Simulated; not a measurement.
# Ba2MnMoO6, PBE: a self-consistent calculation at fixed positions

Program: an electronic-structure code (development build), plane waves with its own PAW datasets. The cell is a crystal's, with a point defect. It was generated, and needn't be a real material.

## Input

Lengths are in Å, energies in eV and positions fractional. Keys for the starting density, mixing and convergence are left out.

```yaml
crystal:
  lattice:
    - [0.23922, 3.964084, 3.998828]
    - [4.0901, 0.039863, 4.198185]
    - [4.056962, 4.130304, 0.073]
  atoms:
    - { symbol: Ba, position: [0.257012, 0.243267, 0.249417] }
    - { symbol: Ba, position: [0.748354, 0.744752, 0.750146] }
    - { symbol: Mn, position: [0.993341, 0.011429, 0.999674] }
    - { symbol: Mo, position: [0.499411, 0.501238, 0.492744] }
    - { symbol: O, position: [0.726563, 0.273235, 0.267292] }
    - { symbol: O, position: [0.275087, 0.72744, 0.268424] }
    - { symbol: O, position: [0.271511, 0.726745, 0.72748] }
    - { symbol: O, position: [0.722095, 0.273295, 0.732018] }
    - { symbol: O, position: [0.282981, 0.26499, 0.723297] }
    - { symbol: O, position: [0.719898, 0.722286, 0.285746] }
kpoints:
  mp_grid: { grid: [4, 4, 4], shift: [0.5, 0.5, 0.5] }
magnetization:
  spin_polarized: false
scf:
  occupations: { method: fermi_dirac }
  lower_state_search: "off"
hamiltonian:
  pseudopotentials: { kind: paw }
  xc: pbe
basis:
  ecutwfc: 420
```

## Result

- Free energy: -24163.6033 eV per cell, -2416.3603 eV per atom (its zero depends on the PAW datasets)
- Energy extrapolated to zero smearing: -24163.5041 eV per cell
- Valence electrons: 85
- k-points at the start of the run: 32
- Spin: not polarised

Electrons near each atom are the smooth valence density's integral over a sphere (radii in Å: Ba 1.40, Mn 1.40, Mo 1.40, O 0.95). The spheres may overlap, only waves up to 11 Å⁻¹ are summed, and the values aren't ionic charges.

| Atom | Electrons |
|---|---|
| Ba 1 | 7.44 |
| Ba 2 | 7.44 |
| Mn 3 | 14.30 |
| Mo 4 | 15.03 |
| O 5 | 5.81 |
| O 6 | 5.79 |
| O 7 | 5.78 |
| O 8 | 5.76 |
| O 9 | 5.77 |
| O 10 | 5.80 |

Long-wave Fourier components of the smooth valence density, as its integral over the cell times exp(-iG·r), in electrons:

| h k l | d, Å | Re | Im |
|---|---|---|---|
| 1 1 1 | 4.770 | -2.00 | -0.80 |
| 0 1 0 | 4.702 | -2.42 | -0.89 |
| 0 0 1 | 4.652 | -2.49 | -0.36 |
| 1 0 0 | 4.401 | -3.43 | 0.47 |
| 1 1 0 | 4.053 | 21.8 | -0.80 |
| 1 0 1 | 4.021 | 21.6 | 0.94 |
| 0 1 1 | 3.943 | 21.5 | -0.96 |
| 1 2 1 | 2.929 | 15.8 | -0.92 |
| 0 1 -1 | 2.904 | 15.8 | -1.63 |
| 1 1 2 | 2.893 | 15.5 | -0.07 |
| 2 1 1 | 2.808 | 15.2 | 0.68 |
| 1 -1 0 | 2.743 | 14.5 | 0.33 |
| 1 0 -1 | 2.733 | 14.7 | 0.02 |
| 1 2 0 | 2.496 | 4.51 | -0.61 |

This state isn't known to be the ground state.
